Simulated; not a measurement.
# CsPEu2, PBE +U: a self-consistent calculation at fixed positions

Program: an electronic-structure code (development build), plane waves with its own PAW datasets. The cell is a known structure type with other elements put in, at an estimated volume. It was generated, and needn't be a real material.

## Input

Lengths are in Å, energies in eV and positions fractional. Keys for the starting density, mixing and convergence are left out.

```yaml
crystal:
  lattice:
    - [2.238974, 3.878014, 0.0]
    - [-2.238974, 3.878014, 0.0]
    - [0.0, -2.585343, 7.765811]
  atoms:
    - { symbol: Cs, position: [0.0, 0.0, 0.0] }
    - { symbol: P, position: [0.5, 0.5, 0.5] }
    - { symbol: Eu, position: [0.23266, 0.23266, 0.69798] }
    - { symbol: Eu, position: [0.76734, 0.76734, 0.30202] }
kpoints:
  mp_grid: { grid: [5, 5, 3], shift: [0.0, 0.0, 0.0] }
magnetization:
  spin_polarized: false
scf:
  occupations: { method: cold, width: 0.0317 }
hamiltonian:
  pseudopotentials: { kind: paw }
  xc: pbe
  hubbard:
    projectors: all-electron-ortho-atomic
    sites: [{ species: Eu, l: f, u: 5.31, j: 0.89 }]
basis:
  ecutwfc: 420
```

## Result

- Free energy: -23946.0681 eV per cell, -5986.5170 eV per atom (its zero depends on the PAW datasets)
- Energy extrapolated to zero smearing: -23946.0670 eV per cell
- Valence electrons: 48
- k-points at the start of the run: 38 (the crystal's symmetry wasn't imposed)
- Spin: not polarised

Electrons near each atom are the smooth valence density's integral over a sphere (radii in Å: Cs 1.40, P 1.39, Eu 1.40). The spheres may overlap, only waves up to 11 Å⁻¹ are summed, and the values aren't ionic charges.

| Atom | Electrons |
|---|---|
| Cs 1 | 6.73 |
| P 2 | 4.39 |
| Eu 3 | 14.68 |
| Eu 4 | 14.68 |

Eigenvalues of the Hubbard occupation matrices (for one spin):

- Eu 3 4f: 0.00 0.01 0.01 0.20 1.00 1.00 1.00
- Eu 4 4f: 0.00 0.01 0.01 0.20 1.00 1.00 1.00

Long-wave Fourier components of the smooth valence density, as its integral over the cell times exp(-iG·r), in electrons:

| h k l | d, Å | Re | Im |
|---|---|---|---|
| 0 0 1 | 7.766 | -6.85 | 0.00 |
| 0 0 2 | 3.883 | -11.1 | 0.00 |
| 1 0 0 | 3.825 | 4.00 | 0.00 |
| 0 1 0 | 3.825 | 3.99 | 0.00 |
| 1 1 -1 | 3.825 | 3.99 | 0.00 |
| 1 0 -1 | 3.679 | -15.1 | 0.00 |
| 0 1 -1 | 3.679 | -15.1 | 0.00 |
| 1 1 0 | 3.679 | -15.1 | 0.00 |
| 1 0 1 | 3.228 | 23.7 | 0.00 |
| 0 1 1 | 3.228 | 23.7 | 0.00 |
| 1 1 -2 | 3.228 | 23.7 | 0.00 |
| 1 0 -2 | 2.981 | 11.1 | 0.00 |
| 0 1 -2 | 2.981 | 11.1 | 0.00 |
| 1 1 1 | 2.981 | 11.1 | 0.00 |

This state isn't known to be the ground state.
